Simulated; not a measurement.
# Ta2S4, a composed functional: a self-consistent calculation at fixed positions

Program: an electronic-structure code (development build), plane waves with its own PAW datasets. The cell is a known structure type with other elements put in, at an estimated volume, with no exact symmetry. It was generated, and needn't be a real material.

## Input

Lengths are in Å, energies in eV and positions fractional. Keys for the starting density, mixing and convergence are left out.

```yaml
crystal:
  lattice:
    - [3.14700034, 0.05092518, 0.1050523]
    - [-1.52939669, 2.74471452, -0.06490246]
    - [0.38347045, -0.05216613, 12.63214558]
  atoms:
    - { symbol: Ta, position: [0.010515, 0.997914, 0.250142] }
    - { symbol: Ta, position: [0.980283, 0.003589, 0.749536] }
    - { symbol: S, position: [0.332951, 0.666047, 0.116303] }
    - { symbol: S, position: [0.653304, 0.324637, 0.623184] }
    - { symbol: S, position: [0.334825, 0.670164, 0.381382] }
    - { symbol: S, position: [0.660564, 0.342456, 0.878229] }
kpoints:
  mp_grid: { grid: [6, 6, 2], shift: [0.0, 0.0, 0.5] }
magnetization:
  spin_polarized: false
scf:
  occupations: { method: cold, width: 0.2026 }
  lower_state_search: "off"
hamiltonian:
  pseudopotentials: { kind: paw }
  xc: { exchange: r2scan, correlation: pbe }
basis:
  ecutwfc: 500
```

## Result

- Free energy: -23514.5849 eV per cell, -3919.0975 eV per atom (its zero depends on the PAW datasets)
- Energy extrapolated to zero smearing: -23514.5791 eV per cell
- Valence electrons: 50
- k-points at the start of the run: 36
- Spin: not polarised

Electrons near each atom are the smooth valence density's integral over a sphere (radii in Å: Ta 1.40, S 1.32). The spheres may overlap, only waves up to 11 Å⁻¹ are summed, and the values aren't ionic charges.

| Atom | Electrons |
|---|---|
| Ta 1 | 11.37 |
| Ta 2 | 11.50 |
| S 3 | 5.50 |
| S 4 | 5.59 |
| S 5 | 5.52 |
| S 6 | 5.57 |

Long-wave Fourier components of the smooth valence density, as its integral over the cell times exp(-iG·r), in electrons:

| h k l | d, Å | Re | Im |
|---|---|---|---|
| 0 0 1 | 12.612 | 0.04 | 0.26 |
| 0 0 2 | 6.306 | -20.4 | -0.03 |
| 0 0 3 | 4.204 | 0.31 | -0.49 |
| 0 0 4 | 3.153 | 2.50 | -0.01 |
| 1 0 0 | 2.771 | 7.01 | 0.22 |
| 0 1 0 | 2.769 | 7.36 | -0.05 |
| 1 0 1 | 2.736 | -6.30 | -0.21 |
| 0 1 -1 | 2.710 | -5.67 | 0.14 |
| 0 1 1 | 2.699 | 5.17 | 0.01 |
| 1 -1 0 | 2.695 | 7.29 | 0.23 |
| 1 0 -1 | 2.678 | 6.11 | 0.24 |
| 1 -1 1 | 2.668 | 3.88 | 0.06 |
| 1 -1 -1 | 2.604 | -3.53 | -0.12 |
| 1 0 2 | 2.586 | -11.0 | -0.49 |

This state isn't known to be the ground state.
